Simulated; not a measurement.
# Ba2CaO6Re, a composed functional: a self-consistent calculation at fixed positions

Program: an electronic-structure code (development build), plane waves with its own PAW datasets. The cell is a known structure type with other elements put in, at an estimated volume. It was generated, and needn't be a real material.

## Input

Lengths are in Å, energies in eV and positions fractional. Keys for the starting density, mixing and convergence are left out.

```yaml
crystal:
  lattice:
    - [0.0, 4.12228213, 4.12228213]
    - [4.12228213, 0.0, 4.12228213]
    - [4.12228213, 4.12228213, 0.0]
  atoms:
    - { symbol: Ba, position: [0.25, 0.25, 0.25] }
    - { symbol: Ba, position: [0.75, 0.75, 0.75] }
    - { symbol: Ca, position: [0.5, 0.5, 0.5] }
    - { symbol: O, position: [0.75, 0.25, 0.25] }
    - { symbol: O, position: [0.25, 0.75, 0.25] }
    - { symbol: O, position: [0.25, 0.75, 0.75] }
    - { symbol: O, position: [0.75, 0.25, 0.75] }
    - { symbol: O, position: [0.25, 0.25, 0.75] }
    - { symbol: O, position: [0.75, 0.75, 0.25] }
    - { symbol: Re, position: [0.0, 0.0, 0.0] }
kpoints:
  mp_grid: { grid: [4, 4, 4], shift: [0.0, 0.0, 0.0] }
magnetization:
  spin_polarized: false
scf:
  occupations: { method: fermi_dirac }
  lower_state_search: "off"
hamiltonian:
  pseudopotentials: { kind: paw }
  xc: { exchange: { pbe: 0.27, b88: 0.73 }, correlation: vwn5 }
basis:
  ecutwfc: 420
```

## Result

- Free energy: -28354.3634 eV per cell, -2835.4363 eV per atom (its zero depends on the PAW datasets)
- Energy extrapolated to zero smearing: -28354.2869 eV per cell
- Valence electrons: 81
- k-points at the start of the run: 8
- Spin: not polarised

Electrons near each atom are the smooth valence density's integral over a sphere (radii in Å: Ba 1.40, Ca 1.40, O 0.95, Re 1.40). The spheres may overlap, only waves up to 11 Å⁻¹ are summed, and the values aren't ionic charges.

| Atom | Electrons |
|---|---|
| Ba 1 | 7.40 |
| Ba 2 | 7.40 |
| Ca 3 | 9.58 |
| O 4 | 5.71 |
| O 5 | 5.71 |
| O 6 | 5.71 |
| O 7 | 5.71 |
| O 8 | 5.71 |
| O 9 | 5.71 |
| Re 10 | 13.68 |

Long-wave Fourier components of the smooth valence density, as the integral over the cell of the density times exp(-iG·r), in electrons:

| h k l | d, Å | Re | Im |
|---|---|---|---|
| 0 0 1 | 4.760 | 3.54 | 0.00 |
| 0 1 0 | 4.760 | 3.54 | 0.00 |
| 1 0 0 | 4.760 | 3.54 | 0.00 |
| 1 1 1 | 4.760 | 3.54 | 0.00 |
| 0 1 1 | 4.122 | 17.2 | 0.00 |
| 1 0 1 | 4.122 | 17.2 | 0.00 |
| 1 1 0 | 4.122 | 17.2 | 0.00 |
| 0 1 -1 | 2.915 | 11.0 | 0.00 |
| 1 0 -1 | 2.915 | 11.0 | 0.00 |
| 1 1 2 | 2.915 | 11.0 | 0.00 |
| 1 2 1 | 2.915 | 11.0 | 0.00 |
| 1 -1 0 | 2.915 | 11.0 | 0.00 |
| 2 1 1 | 2.915 | 11.0 | 0.00 |
| 0 1 2 | 2.486 | 1.59 | 0.00 |

This state isn't known to be the ground state.
